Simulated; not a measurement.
# O8Ru2Hg2, r2SCAN: a self-consistent calculation at fixed positions

Program: an electronic-structure code (development build), plane waves with its own PAW datasets. The cell is a known structure type with other elements put in, then strained and with its atoms displaced. It was generated, and needn't be a real material.

## Input

Lengths are in Å, energies in eV and positions fractional. Keys for the starting density, mixing and convergence are left out.

```yaml
crystal:
  lattice:
    - [3.726219, -0.053724, -0.088389]
    - [1.967464, -7.262828, -0.046007]
    - [0.127415, -0.001345, -5.473755]
  atoms:
    - { symbol: O, position: [0.149281, 0.625786, 0.535132] }
    - { symbol: O, position: [0.806448, 0.384759, 0.039025] }
    - { symbol: O, position: [0.833871, 0.368341, 0.474078] }
    - { symbol: O, position: [0.169516, 0.662002, 0.019877] }
    - { symbol: Ru, position: [0.066909, 0.83122, 0.745285] }
    - { symbol: Ru, position: [0.919249, 0.183406, 0.252581] }
    - { symbol: Hg, position: [0.313767, 0.380254, 0.738166] }
    - { symbol: Hg, position: [0.696288, 0.602739, 0.283372] }
    - { symbol: O, position: [0.594129, 0.834953, 0.747063] }
    - { symbol: O, position: [0.38113, 0.153358, 0.241333] }
    - { symbol: O, position: [0.016858, 0.997428, 0.010315] }
    - { symbol: O, position: [0.015834, 0.975728, 0.4888] }
kpoints:
  mp_grid: { grid: [5, 3, 4], shift: [0.5, 0.5, 0.0] }
magnetization:
  spin_polarized: false
scf:
  occupations: { method: cold, width: 0.1423 }
  lower_state_search: "off"
hamiltonian:
  pseudopotentials: { kind: paw }
  xc: r2scan
basis:
  ecutwfc: 500
```

## Result

- Free energy: -43969.2553 eV per cell, -3664.1046 eV per atom (its zero depends on the PAW datasets)
- Energy extrapolated to zero smearing: -43969.2550 eV per cell
- Valence electrons: 120
- k-points at the start of the run: 31
- Spin: not polarised

Electrons near each atom are the smooth valence density's integral over a sphere (radii in Å: O 0.95, Ru 1.40, Hg 1.40). The spheres may overlap, only waves up to 11 Å⁻¹ are summed, and the values aren't ionic charges.

| Atom | Electrons |
|---|---|
| O 1 | 5.74 |
| O 2 | 5.71 |
| O 3 | 5.82 |
| O 4 | 5.60 |
| Ru 5 | 16.75 |
| Ru 6 | 16.81 |
| Hg 7 | 18.47 |
| Hg 8 | 18.76 |
| O 9 | 5.79 |
| O 10 | 5.85 |
| O 11 | 5.71 |
| O 12 | 5.78 |

Long-wave Fourier components of the smooth valence density, as its integral over the cell times exp(-iG·r), in electrons:

| h k l | d, Å | Re | Im |
|---|---|---|---|
| 0 1 0 | 7.234 | -12.6 | 0.10 |
| 0 0 1 | 5.469 | -5.11 | -2.15 |
| 0 1 -1 | 4.364 | 15.9 | -2.94 |
| 0 1 1 | 4.362 | -8.07 | 0.75 |
| 1 1 0 | 3.630 | 15.1 | -1.63 |
| 0 2 0 | 3.617 | -4.54 | 3.46 |
| 1 0 0 | 3.580 | 20.5 | 0.16 |
| 1 1 1 | 3.090 | -32.3 | -0.86 |
| 1 0 1 | 3.059 | 27.7 | -3.91 |
| 0 2 -1 | 3.018 | 43.6 | 2.44 |
| 0 2 1 | 3.016 | -46.3 | -1.85 |
| 1 2 0 | 2.988 | 8.51 | 3.12 |
| 1 1 -1 | 2.963 | 35.8 | 2.30 |
| 1 0 -1 | 2.935 | -27.6 | 0.05 |

This state isn't known to be the ground state.
